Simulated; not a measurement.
# GeBaAg2Se4, PBE: a self-consistent calculation at fixed positions

Program: an electronic-structure code (development build), plane waves with its own PAW datasets. The cell is strained, with displaced atoms. It was generated, and needn't be a real material.

## Input

Lengths are in Å, energies in eV and positions fractional. Keys for the starting density, mixing and convergence are left out.

```yaml
crystal:
  lattice:
    - [-3.480166, 3.729022, 4.002126]
    - [3.308163, -3.862692, 3.972664]
    - [3.540797, 3.921612, -4.119762]
  atoms:
    - { symbol: Ge, position: [0.484779, 0.492942, 0.997312] }
    - { symbol: Ba, position: [0.035419, 0.037347, 0.039709] }
    - { symbol: Ag, position: [0.736394, 0.20493, 0.508739] }
    - { symbol: Ag, position: [0.270251, 0.760867, 0.473643] }
    - { symbol: Se, position: [0.853264, 0.854143, 0.38017] }
    - { symbol: Se, position: [0.464168, 0.464843, 0.593594] }
    - { symbol: Se, position: [0.143402, 0.526131, 0.986589] }
    - { symbol: Se, position: [0.52138, 0.160275, 0.000503] }
kpoints:
  mp_grid: { grid: [4, 4, 4], shift: [0.5, 0.5, 0.5] }
magnetization:
  spin_polarized: false
scf:
  occupations: { method: cold, width: 0.1573 }
  lower_state_search: "off"
hamiltonian:
  pseudopotentials: { kind: paw }
  xc: pbe
basis:
  ecutwfc: 420
```

## Result

- Free energy: -47306.8834 eV per cell, -5913.3604 eV per atom (its zero depends on the PAW datasets)
- Energy extrapolated to zero smearing: -47306.8834 eV per cell
- Valence electrons: 126
- k-points at the start of the run: 32
- Spin: not polarised

Electrons near each atom are the smooth valence density's integral over a sphere (radii in Å: Ge 1.40, Ba 1.40, Ag 1.40, Se 1.40). The spheres may overlap, only waves up to 11 Å⁻¹ are summed, and the values aren't ionic charges.

| Atom | Electrons |
|---|---|
| Ge 1 | 13.26 |
| Ba 2 | 7.36 |
| Ag 3 | 18.04 |
| Ag 4 | 17.97 |
| Se 5 | 15.13 |
| Se 6 | 15.01 |
| Se 7 | 15.19 |
| Se 8 | 15.15 |

Long-wave Fourier components of the smooth valence density, as the integral over the cell of the density times exp(-iG·r), in electrons:

| h k l | d, Å | Re | Im |
|---|---|---|---|
| 0 1 -1 | 5.606 | -25.0 | -1.24 |
| 1 0 0 | 5.432 | -19.4 | -3.67 |
| 1 0 -1 | 5.304 | -8.53 | -3.30 |
| 0 0 1 | 5.139 | -8.14 | -3.90 |
| 0 1 0 | 5.085 | -11.2 | -2.93 |
| 1 -1 0 | 5.061 | -5.27 | 3.66 |
| 1 1 -1 | 3.983 | -34.4 | 0.39 |
| 1 -1 1 | 3.823 | 6.73 | -6.21 |
| 1 -1 -1 | 3.422 | 7.38 | -2.58 |
| 1 1 -2 | 3.233 | 38.6 | 36.9 |
| 0 1 -2 | 3.151 | 6.65 | -22.4 |
| 2 0 -1 | 3.146 | 34.4 | -34.7 |
| 0 2 -1 | 3.114 | 30.6 | -30.3 |
| 1 1 0 | 3.070 | 34.4 | 37.1 |

This state isn't known to be the ground state.
